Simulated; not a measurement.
# CaAl2Cr2, PBE: a self-consistent calculation at fixed positions

Program: an electronic-structure code (development build), plane waves with its own PAW datasets. The cell is a known structure type with other elements put in, then strained and with its atoms displaced. It was generated, and needn't be a real material.

## Input

Lengths are in Å, energies in eV and positions fractional. Keys for the starting density, mixing and convergence are left out.

```yaml
crystal:
  lattice:
    - [1.975278, 3.442146, 0.074353]
    - [-2.054863, 3.488094, 0.057107]
    - [0.028331, 0.12469, 6.533474]
  atoms:
    - { symbol: Ca, position: [0.945296, 0.028245, 0.036724] }
    - { symbol: Al, position: [0.308539, 0.392867, 0.622404] }
    - { symbol: Al, position: [0.638965, 0.61993, 0.354104] }
    - { symbol: Cr, position: [0.363304, 0.287369, 0.24507] }
    - { symbol: Cr, position: [0.646296, 0.64003, 0.728295] }
kpoints:
  mp_grid: { grid: [5, 5, 3], shift: [0.5, 0.0, 0.0] }
magnetization:
  spin_polarized: false
scf:
  occupations: { method: fermi_dirac }
  lower_state_search: "off"
hamiltonian:
  pseudopotentials: { kind: paw }
  xc: pbe
basis:
  ecutwfc: 420
```

## Result

- Free energy: -9640.4532 eV per cell, -1928.0906 eV per atom (its zero depends on the PAW datasets)
- Energy extrapolated to zero smearing: -9640.2589 eV per cell
- Valence electrons: 44
- k-points at the start of the run: 38
- Spin: not polarised

Electrons near each atom are the smooth valence density's integral over a sphere (radii in Å: Ca 1.40, Al 1.40, Cr 1.40). The spheres may overlap, only waves up to 11 Å⁻¹ are summed, and the values aren't ionic charges.

| Atom | Electrons |
|---|---|
| Ca 1 | 8.78 |
| Al 2 | 2.54 |
| Al 3 | 2.57 |
| Cr 4 | 13.60 |
| Cr 5 | 13.43 |

Long-wave Fourier components of the smooth valence density, as its integral over the cell times exp(-iG·r), in electrons:

| h k l | d, Å | Re | Im |
|---|---|---|---|
| 0 0 1 | 6.530 | 4.06 | -2.32 |
| 0 1 0 | 3.518 | -4.16 | -3.18 |
| 1 1 0 | 3.462 | -2.24 | -0.62 |
| 1 0 0 | 3.448 | -7.87 | 2.36 |
| 0 0 2 | 3.265 | -14.3 | -6.03 |
| 0 1 1 | 3.112 | -9.34 | -7.41 |
| 1 1 1 | 3.109 | 22.1 | 4.49 |
| 1 0 1 | 3.084 | -7.26 | 0.21 |
| 0 1 -1 | 3.083 | 23.2 | 2.85 |
| 1 0 -1 | 3.016 | 19.5 | 1.21 |
| 1 1 -1 | 3.012 | -10.5 | 0.31 |
| 1 1 2 | 2.422 | 9.06 | 0.39 |
| 0 1 2 | 2.407 | 11.6 | 0.66 |
| 1 0 2 | 2.403 | 15.7 | 1.00 |

This state isn't known to be the ground state.
